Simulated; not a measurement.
# Ag2Br2N2H6Ca, a composed functional: a self-consistent calculation at fixed positions

Program: an electronic-structure code (development build), plane waves with its own PAW datasets. The cell is a crystal's, with a point defect. It was generated, and needn't be a real material.

## Input

Lengths are in Å, energies in eV and positions fractional. Keys for the starting density, mixing and convergence are left out.

```yaml
crystal:
  lattice:
    - [4.354908, 0.111758, 0.142513]
    - [0.156533, 6.270736, 0.016618]
    - [-0.694772, -0.004719, 7.112083]
  atoms:
    - { symbol: Ag, position: [0.68671, 0.249092, 0.038584] }
    - { symbol: Ag, position: [0.330888, 0.741086, 0.97715] }
    - { symbol: Br, position: [0.050397, 0.269148, 0.734866] }
    - { symbol: Br, position: [0.944791, 0.738355, 0.224582] }
    - { symbol: "N", position: [0.456462, 0.262671, 0.315425] }
    - { symbol: "N", position: [0.572728, 0.754167, 0.677703] }
    - { symbol: H, position: [0.632472, 0.25109, 0.44582] }
    - { symbol: H, position: [0.374952, 0.74377, 0.550494] }
    - { symbol: H, position: [0.323926, 0.371896, 0.313851] }
    - { symbol: H, position: [0.66933, 0.903612, 0.687724] }
    - { symbol: H, position: [0.652475, 0.580185, 0.705415] }
    - { symbol: H, position: [0.343575, 0.115508, 0.321875] }
    - { symbol: Ca, position: [0.048421, 0.214303, 0.428126] }
kpoints:
  mp_grid: { grid: [4, 3, 3], shift: [0.0, 0.0, 0.5] }
magnetization:
  spin_polarized: false
scf:
  occupations: { method: fermi_dirac, width: 0.0132 }
  lower_state_search: "off"
hamiltonian:
  pseudopotentials: { kind: paw }
  xc: { exchange: { rpbe: 0.7, rpw86: 0.3 }, correlation: pbe }
basis:
  ecutwfc: 420
```

## Result

- Free energy: -23506.1691 eV per cell, -1808.1669 eV per atom (its zero depends on the PAW datasets)
- Energy extrapolated to zero smearing: -23506.1672 eV per cell
- Valence electrons: 78
- k-points at the start of the run: 19
- Spin: not polarised

Electrons near each atom are the smooth valence density's integral over a sphere (radii in Å: Ag 1.40, Br 1.40, N 1.02, H 0.66, Ca 1.40). The spheres may overlap, only waves up to 11 Å⁻¹ are summed, and the values aren't ionic charges.

| Atom | Electrons |
|---|---|
| Ag 1 | 17.97 |
| Ag 2 | 17.92 |
| Br 3 | 6.29 |
| Br 4 | 6.08 |
| N 5 | 5.56 |
| N 6 | 5.13 |
| H 7 | 0.79 |
| H 8 | 0.68 |
| H 9 | 1.31 |
| H 10 | 0.88 |
| H 11 | 0.74 |
| H 12 | 0.94 |
| Ca 13 | 9.37 |

Long-wave Fourier components of the smooth valence density, as its integral over the cell times exp(-iG·r), in electrons:

| h k l | d, Å | Re | Im |
|---|---|---|---|
| 0 0 1 | 7.131 | 20.1 | -5.47 |
| 0 1 0 | 6.265 | -0.39 | -8.42 |
| 0 1 1 | 4.713 | -11.8 | 7.28 |
| 0 1 -1 | 4.700 | 7.33 | 8.86 |
| 1 0 0 | 4.344 | -8.09 | -0.56 |
| 1 0 -1 | 3.821 | -16.1 | 4.50 |
| 1 1 0 | 3.658 | 19.3 | -6.83 |
| 1 0 1 | 3.608 | -10.9 | 0.16 |
| 0 0 2 | 3.566 | 16.9 | 0.41 |
| 1 -1 0 | 3.488 | -16.4 | 7.54 |
| 1 1 -1 | 3.327 | 12.5 | 7.27 |
| 1 -1 -1 | 3.201 | -13.2 | -3.34 |
| 1 1 1 | 3.187 | 36.9 | 3.67 |
| 0 2 0 | 3.132 | -45.4 | -3.13 |

This state isn't known to be the ground state.
